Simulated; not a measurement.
# LiHg, PBE: a self-consistent calculation at fixed positions

Program: an electronic-structure code (development build), plane waves with its own PAW datasets. The cell is a known structure type with other elements put in, then strained and with its atoms displaced. It was generated, and needn't be a real material.

## Input

Lengths are in Å, energies in eV and positions fractional. Keys for the starting density, mixing and convergence are left out.

```yaml
crystal:
  lattice:
    - [0.003182, 2.673048, 2.668466]
    - [2.659663, 0.006079, 2.665569]
    - [2.657416, 2.667904, 0.008326]
  atoms:
    - { symbol: Li, position: [0.954201, 0.926125, 0.974202] }
    - { symbol: Hg, position: [0.50525, 0.529829, 0.480705] }
kpoints:
  mp_grid: { grid: [6, 6, 6], shift: [0.5, 0.5, 0.0] }
magnetization:
  spin_polarized: false
scf:
  occupations: { method: fermi_dirac, width: 0.0129 }
  lower_state_search: "off"
hamiltonian:
  pseudopotentials: { kind: paw }
  xc: pbe
basis:
  ecutwfc: 420
```

## Result

- Free energy: -14018.1605 eV per cell, -7009.0803 eV per atom (its zero depends on the PAW datasets)
- Energy extrapolated to zero smearing: -14018.1600 eV per cell
- Valence electrons: 23
- k-points at the start of the run: 108
- Spin: not polarised

Electrons near each atom are the smooth valence density's integral over a sphere (radii in Å: Li 1.40, Hg 1.40). The spheres may overlap, only waves up to 11 Å⁻¹ are summed, and the values aren't ionic charges.

| Atom | Electrons |
|---|---|
| Li 1 | 3.16 |
| Hg 2 | 18.63 |

Long-wave Fourier components of the smooth valence density, as its integral over the cell times exp(-iG·r), in electrons:

| h k l | d, Å | Re | Im |
|---|---|---|---|
| 1 1 1 | 3.081 | -11.6 | 2.80 |
| 1 0 0 | 3.076 | -11.0 | 0.97 |
| 0 1 0 | 3.072 | -10.8 | 3.25 |
| 0 0 1 | 3.068 | -10.8 | -1.24 |
| 1 0 1 | 2.667 | 12.7 | 1.73 |
| 1 1 0 | 2.663 | 12.1 | -1.30 |
| 0 1 1 | 2.657 | 12.5 | 0.26 |
| 2 1 1 | 1.889 | 7.50 | 0.41 |
| 1 1 2 | 1.883 | 7.70 | 1.42 |
| 1 2 1 | 1.883 | 6.99 | -0.58 |
| 1 -1 0 | 1.882 | 8.35 | 0.83 |
| 0 1 -1 | 1.881 | 8.04 | -1.70 |
| 1 0 -1 | 1.879 | 8.32 | -0.90 |
| 2 1 2 | 1.610 | -4.86 | 1.36 |

This state isn't known to be the ground state.
